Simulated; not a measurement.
# FeAlF5, a composed functional: a self-consistent calculation at fixed positions

Program: an electronic-structure code (development build), plane waves with its own PAW datasets. The cell is strained, with displaced atoms. It was generated, and needn't be a real material.

## Input

Lengths are in Å, energies in eV and positions fractional. Keys for the starting density, mixing and convergence are left out.

```yaml
crystal:
  lattice:
    - [0.003322, 0.019374, 3.624685]
    - [3.78199, -3.125606, 1.79892]
    - [3.790679, 3.139992, -1.791983]
  atoms:
    - { symbol: Fe, position: [0.981599, 0.015934, 0.98268] }
    - { symbol: Al, position: [0.988639, 0.487081, 0.507738] }
    - { symbol: F, position: [0.992676, 0.755831, 0.745237] }
    - { symbol: F, position: [0.971451, 0.260351, 0.250548] }
    - { symbol: F, position: [0.491712, 0.496647, 0.491916] }
    - { symbol: F, position: [0.711185, 0.78851, 0.22428] }
    - { symbol: F, position: [0.28332, 0.211096, 0.774598] }
kpoints:
  mp_grid: { grid: [4, 2, 2], shift: [0, 0, 0] }
magnetization:
  spin_polarized: false
scf:
  occupations: { method: fermi_dirac, width: 0.1186 }
hamiltonian:
  pseudopotentials: { kind: paw }
  xc: { preset: r2scan0, exx: 0.376 }
total_charge: -1
basis:
  ecutwfc: 500
```

## Result

The hybrid ran on the mesh above. Its free energy and density were then corrected to a 6×4×4 mesh, by adding the change that an r2SCAN run showed between the two meshes.

- Free energy: -9066.2728 eV per cell, -1295.1818 eV per atom (its zero depends on the PAW datasets)
- Valence electrons: 55
- k-points at the start of the run: 12
- Spin: not polarised

Electrons near each atom are the smooth valence density's integral over a sphere (radii in Å: Fe 1.40, Al 1.40, F 0.96). The spheres may overlap, only waves up to 11 Å⁻¹ are summed, and the values aren't ionic charges.

| Atom | Electrons |
|---|---|
| Fe 1 | 15.76 |
| Al 2 | 4.61 |
| F 3 | 6.86 |
| F 4 | 6.86 |
| F 5 | 6.90 |
| F 6 | 6.83 |
| F 7 | 6.87 |

Long-wave Fourier components of the smooth valence density, as its integral over the cell times exp(-iG·r), in electrons:

| h k l | d, Å | Re | Im |
|---|---|---|---|
| 0 0 1 | 4.845 | 7.83 | 1.20 |
| 0 1 0 | 4.827 | 8.95 | -1.57 |
| 0 1 1 | 3.786 | 19.5 | 1.10 |
| 1 1 0 | 3.272 | 6.38 | 0.34 |
| 1 0 -1 | 3.267 | 4.86 | -0.24 |
| 1 0 0 | 3.154 | 15.3 | 2.39 |
| 0 1 -1 | 3.142 | 18.4 | -3.24 |
| 1 1 -1 | 3.125 | 15.8 | -0.64 |
| 1 1 1 | 2.428 | -5.59 | -0.04 |
| 0 0 2 | 2.423 | -4.10 | 2.36 |
| 1 -1 -1 | 2.419 | -7.05 | -0.28 |
| 0 2 0 | 2.414 | -3.38 | -0.82 |
| 1 0 -2 | 2.411 | -5.03 | -1.62 |
| 1 2 0 | 2.410 | -6.71 | -1.43 |

This state isn't known to be the ground state.
